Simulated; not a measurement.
# Ag2Bi2Se4, r2SCAN: a self-consistent calculation at fixed positions

Program: an electronic-structure code (development build), plane waves with its own PAW datasets. The cell is disordered. It was generated, and needn't be a real material.

## Input

Lengths are in Å, energies in eV and positions fractional. Keys for the starting density, mixing and convergence are left out.

```yaml
crystal:
  lattice:
    - [5.912534, -0.84532, 0.092042]
    - [-0.329634, 7.311693, 0.386627]
    - [1.137166, -0.481946, 5.278036]
  atoms:
    - { symbol: Ag, position: [0.143832, 0.121823, 0.796737] }
    - { symbol: Ag, position: [0.750318, 0.959735, 0.486633] }
    - { symbol: Bi, position: [0.605023, 0.441109, 0.597881] }
    - { symbol: Bi, position: [0.596112, 0.151164, 0.041992] }
    - { symbol: Se, position: [0.216066, 0.828044, 0.296759] }
    - { symbol: Se, position: [0.629445, 0.665272, 0.092618] }
    - { symbol: Se, position: [0.28999, 0.732556, 0.771154] }
    - { symbol: Se, position: [0.005226, 0.454727, 0.121802] }
kpoints:
  mp_grid: { grid: [3, 3, 4], shift: [0.5, 0.0, 0.0] }
magnetization:
  spin_polarized: false
scf:
  occupations: { method: fermi_dirac, width: 0.0549 }
  lower_state_search: "off"
hamiltonian:
  pseudopotentials: { kind: paw }
  xc: r2scan
basis:
  ecutwfc: 500
```

## Result

- Free energy: -61939.5770 eV per cell, -7742.4471 eV per atom (its zero depends on the PAW datasets)
- Energy extrapolated to zero smearing: -61939.5554 eV per cell
- Valence electrons: 132
- k-points at the start of the run: 19
- Spin: not polarised

Electrons near each atom are the smooth valence density's integral over a sphere (radii in Å: Ag 1.40, Bi 1.40, Se 1.40). The spheres may overlap, only waves up to 11 Å⁻¹ are summed, and the values aren't ionic charges.

| Atom | Electrons |
|---|---|
| Ag 1 | 17.82 |
| Ag 2 | 17.83 |
| Bi 3 | 12.63 |
| Bi 4 | 12.69 |
| Se 5 | 14.75 |
| Se 6 | 14.74 |
| Se 7 | 14.77 |
| Se 8 | 14.75 |

Long-wave Fourier components of the smooth valence density, as the integral over the cell of the density times exp(-iG·r), in electrons:

| h k l | d, Å | Re | Im |
|---|---|---|---|
| 0 1 0 | 7.203 | 8.65 | 13.2 |
| 1 0 0 | 5.712 | -5.28 | 0.25 |
| 0 0 1 | 5.269 | 9.58 | 1.25 |
| 1 -1 0 | 4.926 | -7.61 | 3.06 |
| 1 0 1 | 4.413 | 17.8 | -12.1 |
| 0 1 -1 | 4.259 | -26.2 | -14.1 |
| 0 1 1 | 4.245 | -1.93 | 0.18 |
| 1 1 0 | 4.130 | 13.4 | -13.8 |
| 1 -1 1 | 4.025 | -10.7 | 15.2 |
| 0 2 0 | 3.602 | 2.69 | -6.48 |
| 1 1 1 | 3.547 | -8.55 | -2.98 |
| 1 0 -1 | 3.492 | -12.7 | -4.78 |
| 1 -2 0 | 3.327 | 14.2 | 16.9 |
| 1 -1 -1 | 3.283 | -7.38 | -19.1 |

This state isn't known to be the ground state.
